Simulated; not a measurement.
# O4Ga2Au, PBE: a self-consistent calculation at fixed positions

Program: an electronic-structure code (development build), plane waves with its own PAW datasets. The cell is a crystal's, with a point defect. It was generated, and needn't be a real material.

## Input

Lengths are in Å, energies in eV and positions fractional. Keys for the starting density, mixing and convergence are left out.

```yaml
crystal:
  lattice:
    - [3.054718, 0.004654, -0.013065]
    - [-1.523329, 2.624463, 0.006892]
    - [-0.053602, 0.001702, 12.568298]
  atoms:
    - { symbol: O, position: [0.334021, 0.682227, 0.080659] }
    - { symbol: O, position: [0.658839, 0.321364, 0.575029] }
    - { symbol: O, position: [0.314976, 0.61955, 0.426494] }
    - { symbol: O, position: [0.643467, 0.31014, 0.915567] }
    - { symbol: Ga, position: [0.022443, 0.992834, 0.000105] }
    - { symbol: Ga, position: [0.0059, 0.018284, 0.499892] }
    - { symbol: Au, position: [0.658906, 0.339493, 0.750809] }
kpoints:
  mp_grid: { grid: [7, 7, 2], shift: [0.0, 0.0, 0.0] }
magnetization:
  spin_polarized: false
scf:
  occupations: { method: fermi_dirac }
  lower_state_search: "off"
hamiltonian:
  pseudopotentials: { kind: paw }
  xc: pbe
basis:
  ecutwfc: 420
```

## Result

- Free energy: -22982.6563 eV per cell, -3283.2366 eV per atom (its zero depends on the PAW datasets)
- Energy extrapolated to zero smearing: -22982.5682 eV per cell
- Valence electrons: 69
- k-points at the start of the run: 50
- Spin: not polarised

Electrons near each atom are the smooth valence density's integral over a sphere (radii in Å: O 0.95, Ga 1.40, Au 1.40). The spheres may overlap, only waves up to 11 Å⁻¹ are summed, and the values aren't ionic charges.

| Atom | Electrons |
|---|---|
| O 1 | 5.59 |
| O 2 | 5.69 |
| O 3 | 5.64 |
| O 4 | 5.69 |
| Ga 5 | 12.64 |
| Ga 6 | 13.00 |
| Au 7 | 17.74 |

Long-wave Fourier components of the smooth valence density, as its integral over the cell times exp(-iG·r), in electrons:

| h k l | d, Å | Re | Im |
|---|---|---|---|
| 0 0 1 | 12.568 | -0.20 | 18.4 |
| 0 0 2 | 6.284 | 18.8 | 0.23 |
| 0 0 3 | 4.189 | -1.83 | -14.5 |
| 0 0 4 | 3.142 | 23.6 | -0.39 |
| 1 0 0 | 2.644 | 2.74 | 6.44 |
| 1 -1 0 | 2.637 | 4.40 | -9.96 |
| 0 1 0 | 2.627 | 3.34 | -10.1 |
| 1 0 -1 | 2.591 | 14.2 | 5.15 |
| 1 -1 -1 | 2.585 | -16.4 | 1.77 |
| 1 0 1 | 2.584 | -15.4 | -6.80 |
| 1 -1 1 | 2.577 | 14.7 | -7.14 |
| 0 1 1 | 2.571 | 16.3 | -2.71 |
| 0 1 -1 | 2.571 | -13.4 | 6.75 |
| 0 0 5 | 2.514 | -1.00 | 9.37 |

This state isn't known to be the ground state.
